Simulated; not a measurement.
# Fe2GeRbS4, a composed functional: a self-consistent calculation at fixed positions

Program: an electronic-structure code (development build), plane waves with its own PAW datasets. The cell is a crystal's, with a point defect. It was generated, and needn't be a real material.

## Input

Lengths are in Å, energies in eV and positions fractional. Keys for the starting density, mixing and convergence are left out.

```yaml
crystal:
  lattice:
    - [3.605687, 5.686243, 0.011382]
    - [3.347266, -5.52635, 0.097533]
    - [1.909895, 0.082985, -4.941784]
  atoms:
    - { symbol: Fe, position: [4.4e-05, 0.995273, 0.753285] }
    - { symbol: Fe, position: [0.004922, 0.006073, 0.253636] }
    - { symbol: Ge, position: [0.359426, 0.632454, 0.74293] }
    - { symbol: Rb, position: [0.652281, 0.357967, 0.23768] }
    - { symbol: S, position: [0.303601, 0.085526, 0.929644] }
    - { symbol: S, position: [0.928989, 0.707206, 0.568927] }
    - { symbol: S, position: [0.71223, 0.922889, 0.080837] }
    - { symbol: S, position: [0.052966, 0.289848, 0.42362] }
kpoints:
  mp_grid: { grid: [3, 3, 4], shift: [0.0, 0.5, 0.5] }
magnetization:
  spin_polarized: false
scf:
  occupations: { method: gaussian, width: 0.1762 }
  lower_state_search: "off"
hamiltonian:
  pseudopotentials: { kind: paw }
  xc: { exchange: { slater: 0.45, rpbe: 0.55 }, correlation: lyp }
basis:
  ecutwfc: 420
```

## Result

- Free energy: -19876.1867 eV per cell, -2484.5233 eV per atom (its zero depends on the PAW datasets)
- Energy extrapolated to zero smearing: -19876.1323 eV per cell
- Valence electrons: 79
- k-points at the start of the run: 18
- Spin: not polarised

Electrons near each atom are the smooth valence density's integral over a sphere (radii in Å: Fe 1.40, Ge 1.40, Rb 1.40, S 1.32). The spheres may overlap, only waves up to 11 Å⁻¹ are summed, and the values aren't ionic charges.

| Atom | Electrons |
|---|---|
| Fe 1 | 16.22 |
| Fe 2 | 16.44 |
| Ge 3 | 12.20 |
| Rb 4 | 7.47 |
| S 5 | 5.31 |
| S 6 | 5.41 |
| S 7 | 5.37 |
| S 8 | 5.40 |

Long-wave Fourier components of the smooth valence density, as its integral over the cell times exp(-iG·r), in electrons:

| h k l | d, Å | Re | Im |
|---|---|---|---|
| 1 0 0 | 5.730 | 23.1 | -3.55 |
| 1 -1 0 | 5.601 | 28.4 | 5.07 |
| 0 1 0 | 5.546 | 21.9 | 3.26 |
| 0 0 1 | 4.971 | -0.11 | 4.80 |
| 1 0 1 | 4.515 | 6.54 | -3.70 |
| 0 1 1 | 4.374 | -7.24 | -5.08 |
| 1 -1 1 | 3.748 | -8.31 | -1.04 |
| 1 -1 -1 | 3.688 | 9.25 | -0.88 |
| 1 1 1 | 3.298 | -2.89 | 5.68 |
| 2 -1 0 | 3.294 | 33.8 | -3.50 |
| 1 0 -1 | 3.282 | -19.2 | 4.26 |
| 0 1 -1 | 3.267 | 19.0 | 3.21 |
| 1 1 0 | 3.261 | 30.6 | -0.15 |
| 1 -2 0 | 3.189 | 33.9 | -4.14 |

This state isn't known to be the ground state.
